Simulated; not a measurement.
# K4Ag2Sb2, PBE with spin-orbit coupling: a self-consistent calculation at fixed positions

Program: an electronic-structure code (development build), plane waves with its own PAW datasets. The cell is strained, with displaced atoms. It was generated, and needn't be a real material.

## Input

Lengths are in Å, energies in eV and positions fractional. Keys for the starting density, mixing and convergence are left out.

```yaml
crystal:
  lattice:
    - [5.240866, 4.08318, 0.003647]
    - [5.288268, -4.142875, 0.001998]
    - [-0.003395, -0.001249, -6.289632]
  atoms:
    - { symbol: K, position: [0.677881, 0.953125, 0.775345] }
    - { symbol: K, position: [0.35627, 0.009747, 0.245097] }
    - { symbol: K, position: [0.985323, 0.666556, 0.20425] }
    - { symbol: K, position: [0.015956, 0.337414, 0.730936] }
    - { symbol: Ag, position: [0.461149, 0.524357, 0.96759] }
    - { symbol: Ag, position: [0.541363, 0.468759, 0.512754] }
    - { symbol: Sb, position: [0.259181, 0.730252, 0.756829] }
    - { symbol: Sb, position: [0.779118, 0.250451, 0.207634] }
kpoints:
  mp_grid: { grid: [3, 3, 3], shift: [0.5, 0.5, 0.5] }
magnetization:
  noncollinear: true
  spin_orbit: true
scf:
  occupations: { method: fermi_dirac }
hamiltonian:
  pseudopotentials: { kind: paw_fr }
  xc: pbe
basis:
  ecutwfc: 420
```

## Result

- Free energy: -34311.9711 eV per cell, -4288.9964 eV per atom (its zero depends on the PAW datasets)
- Energy extrapolated to zero smearing: -34311.9710 eV per cell
- Valence electrons: 104
- k-points at the start of the run: 14
- Spin: spinor wavefunctions, with every site's spin moment under 0.01 μB

Electrons near each atom are the smooth valence density's integral over a sphere (radii in Å: K 1.40, Ag 1.40, Sb 1.40). The spheres may overlap, only waves up to 11 Å⁻¹ are summed, and the values aren't ionic charges.

| Atom | Electrons |
|---|---|
| K 1 | 7.84 |
| K 2 | 7.83 |
| K 3 | 7.85 |
| K 4 | 7.85 |
| Ag 5 | 18.45 |
| Ag 6 | 18.06 |
| Sb 7 | 13.59 |
| Sb 8 | 13.16 |

Long-wave Fourier components of the smooth valence density, as the integral over the cell of the density times exp(-iG·r), in electrons:

| h k l | d, Å | Re | Im |
|---|---|---|---|
| 0 1 0 | 6.518 | -28.6 | 0.97 |
| 1 0 0 | 6.446 | -24.6 | 0.89 |
| 0 0 1 | 6.290 | 6.42 | 5.43 |
| 1 1 0 | 5.264 | 39.8 | -0.99 |
| 0 1 -1 | 4.527 | 15.2 | 11.8 |
| 0 1 1 | 4.525 | -13.6 | -1.00 |
| 1 0 -1 | 4.504 | -12.2 | 1.38 |
| 1 0 1 | 4.500 | 14.7 | -9.76 |
| 1 -1 0 | 4.113 | -4.58 | 4.24 |
| 1 1 -1 | 4.039 | 3.85 | -0.04 |
| 1 1 1 | 4.035 | -0.62 | 8.83 |
| 1 -1 -1 | 3.443 | 17.1 | 5.19 |
| 1 -1 1 | 3.442 | -24.2 | 16.0 |
| 0 2 0 | 3.259 | 11.1 | 1.28 |

This state isn't known to be the ground state.
